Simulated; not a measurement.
# CdSb2Te4, PBE: a self-consistent calculation at fixed positions

Program: an electronic-structure code (development build), plane waves with its own PAW datasets. The cell is a known structure type with other elements put in, then strained and with its atoms displaced. It was generated, and needn't be a real material.

## Input

Lengths are in Å, energies in eV and positions fractional. Keys for the starting density, mixing and convergence are left out.

```yaml
crystal:
  lattice:
    - [0.22874, 6.50089, 0.151029]
    - [6.246895, 0.22874, -0.223293]
    - [3.454221, 3.218445, -6.080728]
  atoms:
    - { symbol: Cd, position: [0.033146, 0.053736, 0.001469] }
    - { symbol: Sb, position: [0.8476, 0.269564, 0.495058] }
    - { symbol: Sb, position: [0.425336, 0.539612, 0.024015] }
    - { symbol: Te, position: [0.401393, 0.385932, 0.768187] }
    - { symbol: Te, position: [0.634173, 0.180676, 0.212787] }
    - { symbol: Te, position: [0.907328, 0.878128, 0.723277] }
    - { symbol: Te, position: [0.12142, 0.584114, 0.276652] }
kpoints:
  mp_grid: { grid: [3, 4, 3], shift: [0.5, 0.0, 0.5] }
magnetization:
  spin_polarized: false
scf:
  occupations: { method: fermi_dirac }
  lower_state_search: "off"
hamiltonian:
  pseudopotentials: { kind: paw }
  xc: pbe
basis:
  ecutwfc: 420
```

## Result

- Free energy: -49134.0052 eV per cell, -7019.1436 eV per atom (its zero depends on the PAW datasets)
- Energy extrapolated to zero smearing: -49133.9505 eV per cell
- Valence electrons: 114
- k-points at the start of the run: 19
- Spin: not polarised

Electrons near each atom are the smooth valence density's integral over a sphere (radii in Å: Cd 1.40, Sb 1.40, Te 1.40). The spheres may overlap, only waves up to 11 Å⁻¹ are summed, and the values aren't ionic charges.

| Atom | Electrons |
|---|---|
| Cd 1 | 18.79 |
| Sb 2 | 13.83 |
| Sb 3 | 13.56 |
| Te 4 | 14.21 |
| Te 5 | 14.17 |
| Te 6 | 14.31 |
| Te 7 | 14.92 |

Long-wave Fourier components of the smooth valence density, as its integral over the cell times exp(-iG·r), in electrons:

| h k l | d, Å | Re | Im |
|---|---|---|---|
| 0 0 1 | 6.027 | 17.8 | -2.10 |
| 1 0 0 | 5.835 | 14.2 | 1.35 |
| 0 1 1 | 5.704 | 0.92 | 10.2 |
| 1 0 1 | 5.590 | -7.24 | -16.9 |
| 0 1 0 | 5.370 | -3.25 | -19.8 |
| 1 1 1 | 4.665 | 17.2 | 3.82 |
| 1 -1 0 | 4.331 | 15.0 | 10.7 |
| 1 1 2 | 3.723 | 27.6 | -58.4 |
| 1 -1 -1 | 3.669 | 26.8 | -38.3 |
| 1 1 0 | 3.657 | 36.7 | 29.3 |
| 1 0 -1 | 3.497 | -5.86 | -14.6 |
| 0 1 2 | 3.495 | 7.97 | -15.8 |
| 1 -1 1 | 3.382 | 32.4 | 41.7 |
| 1 0 2 | 3.339 | 17.7 | 4.38 |

This state isn't known to be the ground state.
